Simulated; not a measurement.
# CsF6Nb, a composed functional: a self-consistent calculation at fixed positions

Program: an electronic-structure code (development build), plane waves with its own PAW datasets. The cell is strained, with displaced atoms. It was generated, and needn't be a real material.

## Input

Lengths are in Å, energies in eV and positions fractional. Keys for the starting density, mixing and convergence are left out.

```yaml
crystal:
  lattice:
    - [3.917236, 2.198477, 2.624454]
    - [-3.878867, 2.144939, 2.613672]
    - [-0.027181, -4.429896, 2.691241]
  atoms:
    - { symbol: Cs, position: [0.010985, 0.009189, 0.014846] }
    - { symbol: F, position: [0.197431, 0.570271, 0.322039] }
    - { symbol: F, position: [0.310602, 0.224035, 0.563654] }
    - { symbol: F, position: [0.578126, 0.305838, 0.199426] }
    - { symbol: F, position: [0.780043, 0.41205, 0.664083] }
    - { symbol: F, position: [0.704984, 0.803014, 0.42042] }
    - { symbol: F, position: [0.428905, 0.672864, 0.785641] }
    - { symbol: Nb, position: [0.519529, 0.504614, 0.479617] }
kpoints:
  mp_grid: { grid: [2, 3, 2], shift: [0, 0, 0] }
magnetization:
  spin_polarized: false
scf:
  occupations: { method: gaussian, width: 0.1074 }
hamiltonian:
  pseudopotentials: { kind: paw }
  xc:
    exchange: pbe
    correlation: pbe
    exx: { coeff: 0.304, omega: 0.148 }
basis:
  ecutwfc: 420
```

## Result

The hybrid ran on the mesh above. Its free energy and density were then corrected to a 4×4×4 mesh, by adding the change that a PBE run showed between the two meshes.

- Free energy: -15087.9884 eV per cell, -1885.9985 eV per atom (its zero depends on the PAW datasets)
- Valence electrons: 64
- k-points at the start of the run: 8
- Spin: not polarised

Electrons near each atom are the smooth valence density's integral over a sphere (radii in Å: Cs 1.40, F 0.96, Nb 1.40). The spheres may overlap, only waves up to 11 Å⁻¹ are summed, and the values aren't ionic charges.

| Atom | Electrons |
|---|---|
| Cs 1 | 6.70 |
| F 2 | 6.83 |
| F 3 | 6.87 |
| F 4 | 6.87 |
| F 5 | 6.91 |
| F 6 | 6.88 |
| F 7 | 6.82 |
| Nb 8 | 13.82 |

Long-wave Fourier components of the smooth valence density, as its integral over the cell times exp(-iG·r), in electrons:

| h k l | d, Å | Re | Im |
|---|---|---|---|
| 0 0 1 | 5.128 | -18.1 | -2.43 |
| 1 0 0 | 5.120 | -16.2 | 1.33 |
| 0 1 0 | 5.071 | -17.2 | -1.30 |
| 1 -1 0 | 3.898 | 13.9 | -0.46 |
| 1 0 -1 | 3.855 | 11.6 | -0.82 |
| 0 1 -1 | 3.809 | 14.0 | 0.16 |
| 0 1 1 | 3.432 | 11.7 | -0.22 |
| 1 0 1 | 3.428 | 10.4 | -1.84 |
| 1 1 0 | 3.366 | 11.1 | 0.77 |
| 1 -1 -1 | 3.116 | -7.46 | 0.57 |
| 1 -1 1 | 3.090 | -9.44 | 0.10 |
| 1 1 -1 | 3.023 | -8.25 | -1.07 |
| 1 1 1 | 2.643 | 21.1 | 0.96 |
| 0 0 2 | 2.564 | -0.49 | 0.38 |

This state isn't known to be the ground state.
